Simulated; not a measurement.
# Zr4Re8, LDA: a self-consistent calculation at fixed positions

Program: an electronic-structure code (development build), plane waves with its own PAW datasets. The cell is a slab in vacuum. It was generated, and needn't be a real material.

## Input

Lengths are in Å, energies in eV and positions fractional. Keys for the starting density, mixing and convergence are left out.

```yaml
crystal:
  lattice:
    - [8.696255, 0.0, 0.0]
    - [0.099815, 5.389912, 0.0]
    - [0.0, 0.0, 21.03531347]
  atoms:
    - { symbol: Zr, position: [0.027401, 0.030816, 0.53304521] }
    - { symbol: Zr, position: [0.540854, 0.553052, 0.44943004] }
    - { symbol: Zr, position: [0.410612, 0.060049, 0.53141982] }
    - { symbol: Zr, position: [0.944878, 0.572943, 0.44106985] }
    - { symbol: Re, position: [0.251262, 0.566829, 0.53168469] }
    - { symbol: Re, position: [0.728437, 0.779717, 0.56192181] }
    - { symbol: Re, position: [0.259928, 0.314479, 0.40898442] }
    - { symbol: Re, position: [0.725095, 0.023869, 0.43510952] }
    - { symbol: Re, position: [0.259064, 0.762124, 0.4040824] }
    - { symbol: Re, position: [0.722541, 0.334816, 0.55606548] }
    - { symbol: Re, position: [0.987556, 0.528507, 0.59322471] }
    - { symbol: Re, position: [0.512069, 0.560179, 0.5959176] }
kpoints:
  mp_grid: { grid: [2, 4, 1], shift: [0.5, 0.5, 0.0] }
magnetization:
  spin_polarized: false
scf:
  occupations: { method: cold, width: 0.0376 }
  lower_state_search: "off"
hamiltonian:
  pseudopotentials: { kind: paw }
  xc: lda
efield:
  axis: 3
  dipole_correction: true
  amplitude: -0.202
basis:
  ecutwfc: 420
```

## Result

- Free energy: -101148.0157 eV per cell, -8429.0013 eV per atom (its zero depends on the PAW datasets)
- Energy extrapolated to zero smearing: -101148.0164 eV per cell
- Valence electrons: 168
- k-points at the start of the run: 4
- Spin: not polarised

Electrons near each atom are the smooth valence density's integral over a sphere (radii in Å: Zr 1.40, Re 1.40). The spheres may overlap, only waves up to 11 Å⁻¹ are summed, and the values aren't ionic charges.

| Atom | Electrons |
|---|---|
| Zr 1 | 9.83 |
| Zr 2 | 9.94 |
| Zr 3 | 9.82 |
| Zr 4 | 9.76 |
| Re 5 | 13.50 |
| Re 6 | 13.83 |
| Re 7 | 13.47 |
| Re 8 | 13.19 |
| Re 9 | 13.49 |
| Re 10 | 13.88 |
| Re 11 | 13.48 |
| Re 12 | 13.90 |

Long-wave Fourier components of the smooth valence density, as its integral over the cell times exp(-iG·r), in electrons:

| h k l | d, Å | Re | Im |
|---|---|---|---|
| 0 0 1 | 21.035 | -150 | 4.82 |
| 0 0 2 | 10.518 | 103 | -9.22 |
| 1 0 0 | 8.695 | -7.00 | 0.49 |
| 1 0 1 | 8.035 | -8.20 | -1.71 |
| 1 0 -1 | 8.035 | 20.7 | -1.83 |
| 0 0 3 | 7.012 | -44.4 | 12.9 |
| 1 0 2 | 6.701 | 18.2 | 4.34 |
| 1 0 -2 | 6.701 | -26.8 | 4.74 |
| 1 0 3 | 5.458 | -19.0 | -5.85 |
| 1 0 -3 | 5.458 | 22.9 | -6.74 |
| 0 1 0 | 5.390 | -29.7 | 14.3 |
| 0 0 4 | 5.259 | -7.87 | -15.5 |
| 0 1 1 | 5.221 | 22.7 | -21.9 |
| 0 1 -1 | 5.221 | 26.8 | -2.34 |

This state isn't known to be the ground state.
